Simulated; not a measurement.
# Ni6Sb6Sc, revPBE: a self-consistent calculation at fixed positions

Program: an electronic-structure code (development build), plane waves with its own PAW datasets. The cell is a known structure type with other elements put in, then strained and with its atoms displaced. It was generated, and needn't be a real material.

## Input

Lengths are in Å, energies in eV and positions fractional. Keys for the starting density, mixing and convergence are left out.

```yaml
crystal:
  lattice:
    - [-0.00211, 0.000416, 5.476447]
    - [4.605648, -4.702142, 2.73609]
    - [4.610972, 4.705287, -2.739642]
  atoms:
    - { symbol: Ni, position: [0.498383, 0.738825, 0.776626] }
    - { symbol: Ni, position: [0.475136, 0.249161, 0.267389] }
    - { symbol: Sb, position: [0.346156, 0.166074, 0.82028] }
    - { symbol: Sb, position: [0.637958, 0.852866, 0.152789] }
    - { symbol: Sb, position: [0.004946, 0.324003, 0.338269] }
    - { symbol: Sb, position: [0.96777, 0.659159, 0.660568] }
    - { symbol: Sc, position: [0.990316, 0.010964, 0.988681] }
    - { symbol: Sb, position: [0.347613, 0.670159, 0.339156] }
    - { symbol: Sb, position: [0.627871, 0.365775, 0.632184] }
    - { symbol: Ni, position: [0.494758, 0.005572, 0.533836] }
    - { symbol: Ni, position: [0.983853, 0.996287, 0.460949] }
    - { symbol: Ni, position: [0.541499, 0.502918, 0.04309] }
    - { symbol: Ni, position: [0.952094, 0.525879, 0.008818] }
kpoints:
  mp_grid: { grid: [4, 3, 3], shift: [0.0, 0.5, 0.5] }
magnetization:
  spin_polarized: false
scf:
  occupations: { method: fermi_dirac }
  lower_state_search: "off"
hamiltonian:
  pseudopotentials: { kind: paw }
  xc: revpbe
basis:
  ecutwfc: 420
```

## Result

- Free energy: -76143.1400 eV per cell, -5857.1646 eV per atom (its zero depends on the PAW datasets)
- Energy extrapolated to zero smearing: -76142.9787 eV per cell
- Valence electrons: 209
- k-points at the start of the run: 19
- Spin: not polarised

Electrons near each atom are the smooth valence density's integral over a sphere (radii in Å: Ni 1.38, Sb 1.40, Sc 1.40). The spheres may overlap, only waves up to 11 Å⁻¹ are summed, and the values aren't ionic charges.

| Atom | Electrons |
|---|---|
| Ni 1 | 17.66 |
| Ni 2 | 17.62 |
| Sb 3 | 13.15 |
| Sb 4 | 13.26 |
| Sb 5 | 13.19 |
| Sb 6 | 13.04 |
| Sc 7 | 9.40 |
| Sb 8 | 13.15 |
| Sb 9 | 13.17 |
| Ni 10 | 17.64 |
| Ni 11 | 17.51 |
| Ni 12 | 17.59 |
| Ni 13 | 17.56 |

Long-wave Fourier components of the smooth valence density, as its integral over the cell times exp(-iG·r), in electrons:

| h k l | d, Å | Re | Im |
|---|---|---|---|
| 0 0 1 | 6.586 | -5.88 | -5.81 |
| 0 1 0 | 6.582 | -4.90 | 2.30 |
| 1 0 0 | 4.733 | -29.5 | 7.95 |
| 1 1 -1 | 4.733 | -22.2 | -1.06 |
| 1 0 -1 | 4.710 | -1.38 | 11.5 |
| 1 1 0 | 4.706 | -7.30 | -7.35 |
| 0 1 -1 | 4.704 | -16.6 | 6.86 |
| 0 1 1 | 4.608 | -49.2 | 10.3 |
| 1 1 -2 | 3.329 | 1.81 | -13.7 |
| 1 0 1 | 3.328 | -3.05 | 3.56 |
| 1 -1 0 | 3.328 | 4.55 | -9.22 |
| 1 2 -1 | 3.326 | -0.85 | 2.13 |
| 1 0 -2 | 3.303 | 4.64 | 0.71 |
| 1 -1 -1 | 3.302 | 1.20 | 3.46 |

This state isn't known to be the ground state.
